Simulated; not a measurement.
# Li5O6Re, PBEsol: a self-consistent calculation at fixed positions

Program: an electronic-structure code (development build), plane waves with its own PAW datasets. The cell is strained, with displaced atoms. It was generated, and needn't be a real material.

## Input

Lengths are in Å, energies in eV and positions fractional. Keys for the starting density, mixing and convergence are left out.

```yaml
crystal:
  lattice:
    - [2.504806, 4.3383, -0.030631]
    - [2.590061, -4.387783, 0.038789]
    - [1.741562, 0.020528, -4.725857]
  atoms:
    - { symbol: Li, position: [0.662941, 0.329921, 0.008685] }
    - { symbol: Li, position: [0.317473, 0.656491, 0.002109] }
    - { symbol: Li, position: [0.834814, 0.181529, 0.495938] }
    - { symbol: Li, position: [0.188211, 0.823503, 0.491935] }
    - { symbol: O, position: [0.618879, 0.920104, 0.233741] }
    - { symbol: O, position: [0.075897, 0.385776, 0.764091] }
    - { symbol: O, position: [0.379299, 0.073261, 0.764717] }
    - { symbol: O, position: [0.925042, 0.611149, 0.244959] }
    - { symbol: O, position: [0.781558, 0.774185, 0.766982] }
    - { symbol: O, position: [0.219886, 0.231148, 0.230103] }
    - { symbol: Li, position: [0.495992, 0.498339, 0.503328] }
    - { symbol: Re, position: [6.3e-05, 0.003706, 0.001732] }
kpoints:
  mp_grid: { grid: [4, 4, 4], shift: [0.5, 0.0, 0.5] }
magnetization:
  spin_polarized: false
scf:
  occupations: { method: fermi_dirac }
  lower_state_search: "off"
hamiltonian:
  pseudopotentials: { kind: paw }
  xc: pbesol
basis:
  ecutwfc: 420
```

## Result

- Free energy: -15126.2122 eV per cell, -1260.5177 eV per atom (its zero depends on the PAW datasets)
- Energy extrapolated to zero smearing: -15126.2122 eV per cell
- Valence electrons: 66
- k-points at the start of the run: 32
- Spin: not polarised

Electrons near each atom are the smooth valence density's integral over a sphere (radii in Å: Li 1.40, O 0.95, Re 1.40). The spheres may overlap, only waves up to 11 Å⁻¹ are summed, and the values aren't ionic charges.

| Atom | Electrons |
|---|---|
| Li 1 | 3.51 |
| Li 2 | 3.61 |
| Li 3 | 3.46 |
| Li 4 | 3.43 |
| O 5 | 5.76 |
| O 6 | 5.72 |
| O 7 | 5.73 |
| O 8 | 5.70 |
| O 9 | 5.70 |
| O 10 | 5.73 |
| Li 11 | 3.45 |
| Re 12 | 14.88 |

Long-wave Fourier components of the smooth valence density, as the integral over the cell of the density times exp(-iG·r), in electrons:

| h k l | d, Å | Re | Im |
|---|---|---|---|
| 0 0 1 | 4.728 | 11.8 | -0.40 |
| 1 -1 0 | 4.362 | 10.9 | 0.60 |
| 0 1 0 | 4.236 | 10.5 | -0.28 |
| 1 0 0 | 4.152 | 11.8 | -0.40 |
| 0 1 1 | 3.759 | 9.55 | -0.28 |
| 1 0 1 | 3.740 | 9.56 | -0.26 |
| 1 -1 1 | 3.232 | 8.06 | 0.44 |
| 1 -1 -1 | 3.181 | 6.81 | 0.20 |
| 0 1 -1 | 2.772 | 5.04 | -0.60 |
| 1 0 -1 | 2.732 | 4.30 | -0.04 |
| 1 -2 0 | 2.511 | 4.07 | 0.40 |
| 1 1 1 | 2.510 | 4.05 | 0.22 |
| 2 -1 0 | 2.459 | 4.11 | 0.80 |
| 1 0 2 | 2.394 | 1.53 | 0.34 |

This state isn't known to be the ground state.
